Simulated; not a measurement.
# F4P2N2, PBE: a self-consistent calculation at fixed positions

Program: an electronic-structure code (development build), plane waves with its own PAW datasets. The cell matches entry 4344111 of the Crystallography Open Database, at 1.006 times its volume per atom.

## Input

Lengths are in Å, energies in eV and positions fractional. Keys for the starting density, mixing and convergence are left out.

```yaml
crystal:
  lattice:
    - [4.353761, 2.695424, 0.0]
    - [4.353761, -2.695424, 0.0]
    - [0.0, 0.0, -4.869799]
  atoms:
    - { symbol: F, position: [0.424, 0.826, 0.932] }
    - { symbol: F, position: [0.576, 0.174, 0.432] }
    - { symbol: F, position: [0.174, 0.576, 0.932] }
    - { symbol: F, position: [0.826, 0.424, 0.432] }
    - { symbol: P, position: [0.129, 0.871, 0.0] }
    - { symbol: P, position: [0.871, 0.129, 0.5] }
    - { symbol: "N", position: [0.915, 0.085, 0.797] }
    - { symbol: "N", position: [0.085, 0.915, 0.297] }
kpoints:
  mp_grid: { grid: [4, 4, 4], shift: [0.5, 0.5, 0.0] }
magnetization:
  spin_polarized: false
scf:
  occupations: { method: cold, width: 0.018 }
  lower_state_search: "off"
hamiltonian:
  pseudopotentials: { kind: paw }
  xc: pbe
basis:
  ecutwfc: 420
```

## Result

- Free energy: -5514.0003 eV per cell, -689.2500 eV per atom (its zero depends on the PAW datasets)
- Energy extrapolated to zero smearing: -5514.0003 eV per cell
- Valence electrons: 48
- k-points at the start of the run: 18
- Spin: not polarised

Electrons near each atom are the smooth valence density's integral over a sphere (radii in Å: F 0.96, P 1.39, N 1.02). The spheres may overlap, only waves up to 11 Å⁻¹ are summed, and the values aren't ionic charges.

| Atom | Electrons |
|---|---|
| F 1 | 6.93 |
| F 2 | 6.93 |
| F 3 | 6.93 |
| F 4 | 6.93 |
| P 5 | 11.17 |
| P 6 | 11.17 |
| N 7 | 5.68 |
| N 8 | 5.68 |

Long-wave Fourier components of the smooth valence density, as its integral over the cell times exp(-iG·r), in electrons:

| h k l | d, Å | Re | Im |
|---|---|---|---|
| 0 1 0 | 4.583 | 6.17 | 0.00 |
| 1 0 0 | 4.583 | 6.17 | 0.00 |
| 1 1 0 | 4.354 | 14.1 | 0.00 |
| 0 1 1 | 3.338 | -2.58 | 15.5 |
| 0 1 -1 | 3.338 | 2.58 | 15.5 |
| 1 0 1 | 3.338 | 2.58 | -15.5 |
| 1 0 -1 | 3.338 | -2.58 | -15.5 |
| 1 -1 0 | 2.695 | -13.6 | 0.00 |
| 1 2 0 | 2.556 | 11.1 | 0.00 |
| 2 1 0 | 2.556 | 11.1 | 0.00 |
| 0 0 2 | 2.435 | 9.25 | 17.7 |
| 1 -1 1 | 2.358 | -9.16 | 9.55 |
| 1 -1 -1 | 2.358 | 9.16 | 9.55 |
| 0 2 0 | 2.292 | 2.72 | 0.00 |

This state isn't known to be the ground state.
